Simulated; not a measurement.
# S6Lu6, r2SCAN: a self-consistent calculation at fixed positions

Program: an electronic-structure code (development build), plane waves with its own PAW datasets. The cell is a slab in vacuum. It was generated, and needn't be a real material.

## Input

Lengths are in Å, energies in eV and positions fractional. Keys for the starting density, mixing and convergence are left out.

```yaml
crystal:
  lattice:
    - [3.903751, 0.0, 0.0]
    - [1.951846, -3.383929, 0.0]
    - [0.0, 0.0, 34.34049796]
  atoms:
    - { symbol: S, position: [0.560653, 0.620288, 0.24752116] }
    - { symbol: S, position: [0.906507, 0.929803, 0.3320759] }
    - { symbol: S, position: [0.201802, 0.280997, 0.4281385] }
    - { symbol: S, position: [0.614663, 0.505398, 0.5210658] }
    - { symbol: S, position: [0.930046, 0.856932, 0.61522522] }
    - { symbol: S, position: [0.256601, 0.220401, 0.70827904] }
    - { symbol: Lu, position: [0.199676, 0.308773, 0.28884026] }
    - { symbol: Lu, position: [0.599638, 0.522228, 0.3854097] }
    - { symbol: Lu, position: [0.894799, 0.89205, 0.48163024] }
    - { symbol: Lu, position: [0.229688, 0.286034, 0.56394548] }
    - { symbol: Lu, position: [0.542766, 0.604813, 0.66477859] }
    - { symbol: Lu, position: [0.918572, 0.929843, 0.75247884] }
kpoints:
  mp_grid: { grid: [5, 5, 1], shift: [0.0, 0.5, 0.0] }
magnetization:
  spin_polarized: false
scf:
  occupations: { method: fermi_dirac }
  lower_state_search: "off"
hamiltonian:
  pseudopotentials: { kind: paw }
  xc: r2scan
efield:
  axis: 3
  dipole_correction: true
basis:
  ecutwfc: 500
```

## Result

- Free energy: -93918.4175 eV per cell, -7826.5348 eV per atom (its zero depends on the PAW datasets)
- Energy extrapolated to zero smearing: -93918.3280 eV per cell
- Valence electrons: 186
- k-points at the start of the run: 13
- Spin: not polarised

Electrons near each atom are the smooth valence density's integral over a sphere (radii in Å: S 1.32, Lu 1.40). The spheres may overlap, only waves up to 11 Å⁻¹ are summed, and the values aren't ionic charges.

| Atom | Electrons |
|---|---|
| S 1 | 5.35 |
| S 2 | 5.50 |
| S 3 | 5.52 |
| S 4 | 5.68 |
| S 5 | 5.47 |
| S 6 | 5.57 |
| Lu 7 | 22.91 |
| Lu 8 | 22.88 |
| Lu 9 | 22.96 |
| Lu 10 | 22.96 |
| Lu 11 | 22.91 |
| Lu 12 | 22.76 |

Long-wave Fourier components of the smooth valence density, as the integral over the cell of the density times exp(-iG·r), in electrons:

| h k l | d, Å | Re | Im |
|---|---|---|---|
| 0 0 1 | 34.340 | -105 | 9.34 |
| 0 0 2 | 17.170 | -17.8 | 2.13 |
| 0 0 3 | 11.447 | 27.3 | -7.83 |
| 0 0 4 | 8.585 | 25.3 | -6.56 |
| 0 0 5 | 6.868 | -22.4 | 10.1 |
| 0 0 6 | 5.723 | -12.9 | 2.45 |
| 0 0 7 | 4.906 | 7.27 | 6.22 |
| 0 0 8 | 4.293 | 15.5 | -28.4 |
| 0 0 9 | 3.816 | -6.63 | 4.58 |
| 0 0 10 | 3.434 | -8.08 | 61.2 |
| 0 1 0 | 3.384 | -13.4 | -1.88 |
| 1 0 0 | 3.382 | 6.86 | 0.46 |
| 1 1 0 | 3.381 | 2.22 | 8.04 |
| 0 1 1 | 3.368 | -7.56 | 23.1 |

This state isn't known to be the ground state.
